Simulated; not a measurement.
# TmRh3B2, LDA with spin-orbit coupling: a self-consistent calculation at fixed positions

Program: an electronic-structure code (development build), plane waves with its own PAW datasets. The cell is a known structure type with other elements put in, at an estimated volume. It was generated, and needn't be a real material.

## Input

Lengths are in Å, energies in eV and positions fractional. Keys for the starting density, mixing and convergence are left out.

```yaml
crystal:
  lattice:
    - [2.648042, 4.571554, 0.0]
    - [2.648042, -4.571554, 0.0]
    - [0.018701, 0.0, -3.061152]
  atoms:
    - { symbol: Tm, position: [0.0, 0.0, 0.0], spin: 2, spin_axis: [0.00611, 0.0, -0.99998] }
    - { symbol: Rh, position: [0.5, 0.5, 0.5], spin: 1, spin_axis: [0.00611, 0.0, -0.99998] }
    - { symbol: Rh, position: [0.5, 0.0, 0.5], spin: 1, spin_axis: [0.00611, 0.0, -0.99998] }
    - { symbol: Rh, position: [0.0, 0.5, 0.5], spin: 1, spin_axis: [0.00611, 0.0, -0.99998] }
    - { symbol: B, position: [0.336, 0.664, 0.0] }
    - { symbol: B, position: [0.664, 0.336, 0.0] }
kpoints:
  mp_grid: { grid: [4, 4, 6], shift: [0.0, 0.0, 0.5] }
magnetization:
  noncollinear: true
  spin_orbit: true
scf:
  occupations: { method: cold, width: 0.0104 }
hamiltonian:
  pseudopotentials: { kind: paw_fr }
  xc: lda
basis:
  ecutwfc: 420
```

## Result

- Free energy: -31841.6592 eV per cell, -5306.9432 eV per atom (its zero depends on the PAW datasets)
- Energy extrapolated to zero smearing: -31841.6592 eV per cell
- Valence electrons: 80
- k-points at the start of the run: 30
- Spin: spinor wavefunctions
- Total spin moment of the cell: about (0.0, 0.0, -1.3) μB

Electrons near each atom are the smooth valence density's integral over a sphere (radii in Å: Tm 1.40, Rh 1.40, B 1.15). The spheres may overlap, only waves up to 11 Å⁻¹ are summed, and the values aren't ionic charges. The spin moments are the program's own, under a smooth weight round each atom that overlaps its neighbours', so an atom can show some of a neighbour's spin and they needn't add up to the total.

| Atom | Electrons | Spin moment (x, y, z), μB |
|---|---|---|
| Tm 1 | 21.01 | 0.03, 0.00, -1.22 |
| Rh 2 | 16.91 | 0.00, 0.00, -0.01 |
| Rh 3 | 16.85 | 0.00, 0.00, -0.01 |
| Rh 4 | 16.85 | 0.00, 0.00, -0.01 |
| B 5 | 3.18 | 0.00, 0.00, 0.00 |
| B 6 | 3.18 | 0.00, 0.00, 0.00 |

Long-wave Fourier components of the smooth valence density, as its integral over the cell times exp(-iG·r), in electrons:

| h k l | d, Å | Re | Im |
|---|---|---|---|
| 0 1 0 | 4.583 | 3.09 | 0.00 |
| 1 0 0 | 4.583 | 3.09 | 0.00 |
| 1 -1 0 | 4.572 | 3.27 | 0.00 |
| 0 0 1 | 3.061 | -13.9 | 0.00 |
| 1 1 0 | 2.648 | 7.02 | 0.00 |
| 1 -2 0 | 2.642 | 7.00 | 0.00 |
| 2 -1 0 | 2.642 | 7.00 | 0.00 |
| 0 1 1 | 2.552 | 22.3 | 0.00 |
| 1 0 1 | 2.552 | 22.3 | 0.00 |
| 1 -1 1 | 2.544 | 22.3 | 0.00 |
| 1 -1 -1 | 2.544 | 22.3 | 0.00 |
| 0 1 -1 | 2.539 | 22.2 | 0.00 |
| 1 0 -1 | 2.539 | 22.2 | 0.00 |
| 0 2 0 | 2.291 | 36.4 | 0.00 |

A later search on this cell and these settings reached a lower state, so the state above isn't the ground state. An open f shell has many self-consistent states, and a run often ends in a higher one.
